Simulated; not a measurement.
# Li2N2O6, PBE: a self-consistent calculation at fixed positions

Program: an electronic-structure code (development build), plane waves with its own PAW datasets. The cell is strained, with displaced atoms. It was generated, and needn't be a real material.

## Input

Lengths are in Å, energies in eV and positions fractional. Keys for the starting density, mixing and convergence are left out.

```yaml
crystal:
  lattice:
    - [1.95219, -4.250139, 0.07503]
    - [-0.043053, 2.59686, -3.921014]
    - [5.72746, -0.071851, 0.01618]
  atoms:
    - { symbol: Li, position: [0.990253, 0.009423, 0.007038] }
    - { symbol: Li, position: [0.014125, 0.483092, 0.484079] }
    - { symbol: "N", position: [0.471437, 0.755095, 0.743963] }
    - { symbol: "N", position: [0.529411, 0.285571, 0.227171] }
    - { symbol: O, position: [0.049924, 0.779106, 0.730064] }
    - { symbol: O, position: [0.489762, 0.215493, 0.750429] }
    - { symbol: O, position: [0.033508, 0.271549, 0.733068] }
    - { symbol: O, position: [0.025628, 0.237648, 0.260025] }
    - { symbol: O, position: [0.486467, 0.734332, 0.258979] }
    - { symbol: O, position: [0.003124, 0.718481, 0.238505] }
kpoints:
  mp_grid: { grid: [5, 5, 4], shift: [0.5, 0.0, 0.0] }
magnetization:
  spin_polarized: false
scf:
  occupations: { method: fermi_dirac }
  lower_state_search: "off"
hamiltonian:
  pseudopotentials: { kind: paw }
  xc: pbe
basis:
  ecutwfc: 420
```

## Result

- Free energy: -4551.1720 eV per cell, -455.1172 eV per atom (its zero depends on the PAW datasets)
- Energy extrapolated to zero smearing: -4551.0098 eV per cell
- Valence electrons: 52
- k-points at the start of the run: 51
- Spin: not polarised

Electrons near each atom are the smooth valence density's integral over a sphere (radii in Å: Li 1.40, N 1.02, O 0.95). The spheres may overlap, only waves up to 11 Å⁻¹ are summed, and the values aren't ionic charges.

| Atom | Electrons |
|---|---|
| Li 1 | 5.24 |
| Li 2 | 6.07 |
| N 3 | 3.96 |
| N 4 | 3.95 |
| O 5 | 5.22 |
| O 6 | 5.25 |
| O 7 | 5.25 |
| O 8 | 5.28 |
| O 9 | 5.28 |
| O 10 | 5.23 |

Long-wave Fourier components of the smooth valence density, as its integral over the cell times exp(-iG·r), in electrons:

| h k l | d, Å | Re | Im |
|---|---|---|---|
| 0 0 1 | 4.991 | -1.03 | -0.38 |
| 1 -1 0 | 3.918 | -1.47 | 0.73 |
| 1 0 1 | 3.890 | 1.68 | 0.12 |
| 0 1 0 | 3.878 | -0.48 | -0.34 |
| 1 -1 1 | 3.623 | 6.65 | -3.53 |
| 0 1 1 | 3.550 | 6.43 | 2.99 |
| 1 0 0 | 3.485 | 6.42 | -4.00 |
| 1 0 2 | 2.772 | 1.41 | 2.16 |
| 0 1 -1 | 2.732 | 1.17 | -2.87 |
| 1 -1 -1 | 2.728 | 1.16 | 0.17 |
| 0 0 2 | 2.495 | -22.8 | -1.96 |
| 1 -1 2 | 2.443 | -0.95 | 0.14 |
| 0 1 2 | 2.408 | 0.53 | -0.63 |
| 1 0 -1 | 2.364 | -2.71 | 1.13 |

This state isn't known to be the ground state.
